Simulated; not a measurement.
# GaCs2Cl6Na, PBE: a self-consistent calculation at fixed positions

Program: an electronic-structure code (development build), plane waves with its own PAW datasets. The cell is a known structure type with other elements put in, then strained and with its atoms displaced. It was generated, and needn't be a real material.

## Input

Lengths are in Å, energies in eV and positions fractional. Keys for the starting density, mixing and convergence are left out.

```yaml
crystal:
  lattice:
    - [-0.066623, 5.170917, 5.096514]
    - [5.051826, -0.022115, 5.052006]
    - [5.071731, 5.146314, -0.04202]
  atoms:
    - { symbol: Ga, position: [0.490374, 0.494401, 0.510233] }
    - { symbol: Cs, position: [0.249024, 0.251848, 0.251657] }
    - { symbol: Cs, position: [0.755808, 0.759372, 0.751479] }
    - { symbol: Cl, position: [0.733135, 0.267308, 0.252458] }
    - { symbol: Cl, position: [0.263188, 0.733956, 0.260199] }
    - { symbol: Cl, position: [0.249507, 0.742574, 0.731247] }
    - { symbol: Cl, position: [0.736552, 0.266882, 0.726589] }
    - { symbol: Cl, position: [0.280438, 0.258016, 0.740552] }
    - { symbol: Cl, position: [0.745123, 0.739482, 0.262929] }
    - { symbol: Na, position: [0.999315, 0.995264, 0.99816] }
kpoints:
  mp_grid: { grid: [3, 3, 3], shift: [0.0, 0.5, 0.5] }
magnetization:
  spin_polarized: false
scf:
  occupations: { method: fermi_dirac }
  lower_state_search: "off"
hamiltonian:
  pseudopotentials: { kind: paw }
  xc: pbe
basis:
  ecutwfc: 420
```

## Result

- Free energy: -23104.0140 eV per cell, -2310.4014 eV per atom (its zero depends on the PAW datasets)
- Energy extrapolated to zero smearing: -23104.0140 eV per cell
- Valence electrons: 82
- k-points at the start of the run: 14
- Spin: not polarised

Electrons near each atom are the smooth valence density's integral over a sphere (radii in Å: Ga 1.40, Cs 1.40, Cl 1.28, Na 1.40). The spheres may overlap, only waves up to 11 Å⁻¹ are summed, and the values aren't ionic charges.

| Atom | Electrons |
|---|---|
| Ga 1 | 11.95 |
| Cs 2 | 6.69 |
| Cs 3 | 6.70 |
| Cl 4 | 6.23 |
| Cl 5 | 6.23 |
| Cl 6 | 6.25 |
| Cl 7 | 6.24 |
| Cl 8 | 6.26 |
| Cl 9 | 6.22 |
| Na 10 | 8.32 |

Long-wave Fourier components of the smooth valence density, as its integral over the cell times exp(-iG·r), in electrons:

| h k l | d, Å | Re | Im |
|---|---|---|---|
| 1 0 0 | 5.964 | -6.02 | -0.52 |
| 0 0 1 | 5.926 | -6.26 | 0.65 |
| 0 1 0 | 5.894 | -5.92 | -0.10 |
| 1 1 1 | 5.861 | -7.23 | 0.03 |
| 1 0 1 | 5.170 | 18.2 | 0.07 |
| 1 1 0 | 5.095 | 18.2 | 2.97 |
| 0 1 1 | 5.094 | 18.2 | 0.71 |
| 1 -1 0 | 3.645 | 16.4 | -1.33 |
| 1 0 -1 | 3.633 | 16.3 | 1.37 |
| 2 1 1 | 3.629 | 16.5 | 2.84 |
| 0 1 -1 | 3.628 | 16.4 | 0.42 |
| 1 1 2 | 3.612 | 16.4 | -3.12 |
| 1 2 1 | 3.572 | 16.2 | 1.03 |
| 2 0 1 | 3.122 | -1.98 | -0.13 |

This state isn't known to be the ground state.
